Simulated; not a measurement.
# O4Pa4, r2SCAN: a self-consistent calculation at fixed positions

Program: an electronic-structure code (development build), plane waves with its own PAW datasets. The cell is strained, with displaced atoms. It was generated, and needn't be a real material.

## Input

Lengths are in Å, energies in eV and positions fractional. Keys for the starting density, mixing and convergence are left out.

```yaml
crystal:
  lattice:
    - [0.071727, -0.006785, 4.971798]
    - [4.930622, -0.089919, 0.071727]
    - [2.411255, 4.991242, 2.514977]
  atoms:
    - { symbol: O, position: [0.254521, 0.274582, 0.471277] }
    - { symbol: O, position: [0.725294, 0.781592, 0.571381] }
    - { symbol: O, position: [0.53788, 0.036553, 0.952627] }
    - { symbol: O, position: [0.953513, 0.514039, 0.013827] }
    - { symbol: Pa, position: [0.016144, 0.00998, 0.980102] }
    - { symbol: Pa, position: [0.517866, 0.492861, 0.973764] }
    - { symbol: Pa, position: [0.787367, 0.317366, 0.483165] }
    - { symbol: Pa, position: [0.284381, 0.748829, 0.489262] }
kpoints:
  mp_grid: { grid: [4, 4, 4], shift: [0.5, 0.0, 0.0] }
magnetization:
  spin_polarized: false
scf:
  occupations: { method: fermi_dirac }
  lower_state_search: "off"
hamiltonian:
  pseudopotentials: { kind: paw }
  xc: r2scan
basis:
  ecutwfc: 500
```

## Result

- Free energy: -56913.2946 eV per cell, -7114.1618 eV per atom (its zero depends on the PAW datasets)
- Energy extrapolated to zero smearing: -56913.0906 eV per cell
- Valence electrons: 76
- k-points at the start of the run: 32
- Spin: not polarised

Electrons near each atom are the smooth valence density's integral over a sphere (radii in Å: O 0.95, Pa 1.40). The spheres may overlap, only waves up to 11 Å⁻¹ are summed, and the values aren't ionic charges.

| Atom | Electrons |
|---|---|
| O 1 | 5.75 |
| O 2 | 5.81 |
| O 3 | 5.76 |
| O 4 | 5.76 |
| Pa 5 | 9.85 |
| Pa 6 | 10.05 |
| Pa 7 | 9.93 |
| Pa 8 | 9.86 |

Long-wave Fourier components of the smooth valence density, as the integral over the cell of the density times exp(-iG·r), in electrons:

| h k l | d, Å | Re | Im |
|---|---|---|---|
| 0 0 1 | 5.037 | 0.23 | 3.49 |
| 0 1 0 | 4.490 | -3.38 | -0.91 |
| 1 0 0 | 4.461 | -0.90 | 2.73 |
| 1 0 1 | 4.454 | -2.23 | 0.60 |
| 0 1 1 | 4.364 | 0.11 | 0.72 |
| 1 1 1 | 3.551 | 0.54 | 2.52 |
| 1 -1 0 | 3.450 | 0.19 | -0.46 |
| 1 1 0 | 2.940 | 0.21 | -2.72 |
| 1 -1 1 | 2.878 | 0.46 | -2.40 |
| 1 1 2 | 2.865 | 1.38 | 1.34 |
| 0 1 -1 | 2.822 | 3.62 | -3.05 |
| 1 -1 -1 | 2.815 | 1.17 | -6.30 |
| 1 0 -1 | 2.785 | 3.35 | 4.71 |
| 1 0 2 | 2.780 | 4.28 | -2.12 |

This state isn't known to be the ground state.
